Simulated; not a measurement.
# SrPdF6, a composed functional: a self-consistent calculation at fixed positions

Program: an electronic-structure code (development build), plane waves with its own PAW datasets. The cell is a known structure type with other elements put in, then strained and with its atoms displaced. It was generated, and needn't be a real material.

## Input

Lengths are in Å, energies in eV and positions fractional. Keys for the starting density, mixing and convergence are left out.

```yaml
crystal:
  lattice:
    - [3.405465, 1.951238, 2.118551]
    - [-3.455136, 2.02715, 2.127865]
    - [0.040907, -4.03582, 2.176069]
  atoms:
    - { symbol: Sr, position: [0.485124, 0.496237, 0.515405] }
    - { symbol: Pd, position: [0.015065, 0.998654, 0.991438] }
    - { symbol: F, position: [0.291304, 0.922015, 0.27087] }
    - { symbol: F, position: [0.288455, 0.268605, 0.904703] }
    - { symbol: F, position: [0.903669, 0.278832, 0.280784] }
    - { symbol: F, position: [0.703572, 0.072778, 0.71733] }
    - { symbol: F, position: [0.076521, 0.738067, 0.73376] }
    - { symbol: F, position: [0.732933, 0.726365, 0.062671] }
kpoints:
  mp_grid: { grid: [4, 4, 4], shift: [0.5, 0.0, 0.5] }
magnetization:
  spin_polarized: false
scf:
  occupations: { method: fermi_dirac }
  lower_state_search: "off"
hamiltonian:
  pseudopotentials: { kind: paw }
  xc: { exchange: { pbe: 0.46, rpbe: 0.54 }, correlation: pbe }
basis:
  ecutwfc: 420
```

## Result

- Free energy: -15378.8766 eV per cell, -1922.3596 eV per atom (its zero depends on the PAW datasets)
- Energy extrapolated to zero smearing: -15378.8766 eV per cell
- Valence electrons: 70
- k-points at the start of the run: 32
- Spin: not polarised

Electrons near each atom are the smooth valence density's integral over a sphere (radii in Å: Sr 1.40, Pd 1.40, F 0.96). The spheres may overlap, only waves up to 11 Å⁻¹ are summed, and the values aren't ionic charges.

| Atom | Electrons |
|---|---|
| Sr 1 | 8.04 |
| Pd 2 | 20.77 |
| F 3 | 6.85 |
| F 4 | 6.90 |
| F 5 | 6.80 |
| F 6 | 6.80 |
| F 7 | 7.05 |
| F 8 | 6.88 |

Long-wave Fourier components of the smooth valence density, as its integral over the cell times exp(-iG·r), in electrons:

| h k l | d, Å | Re | Im |
|---|---|---|---|
| 0 0 1 | 4.433 | 14.6 | 2.49 |
| 0 1 0 | 4.378 | 15.4 | 0.13 |
| 1 0 0 | 4.322 | 12.6 | -1.11 |
| 0 1 -1 | 3.499 | 15.8 | 0.74 |
| 1 0 -1 | 3.433 | 14.6 | -0.58 |
| 1 -1 0 | 3.430 | 14.1 | -2.64 |
| 1 0 1 | 2.840 | 13.0 | -0.81 |
| 0 1 1 | 2.834 | 11.9 | 1.97 |
| 1 1 0 | 2.813 | 11.2 | 0.18 |
| 1 -1 1 | 2.731 | 18.3 | 0.18 |
| 1 1 -1 | 2.708 | 17.5 | -0.79 |
| 1 -1 -1 | 2.694 | 16.6 | -5.41 |
| 0 0 2 | 2.216 | -0.75 | 1.51 |
| 0 2 0 | 2.189 | -0.61 | 1.08 |

This state isn't known to be the ground state.
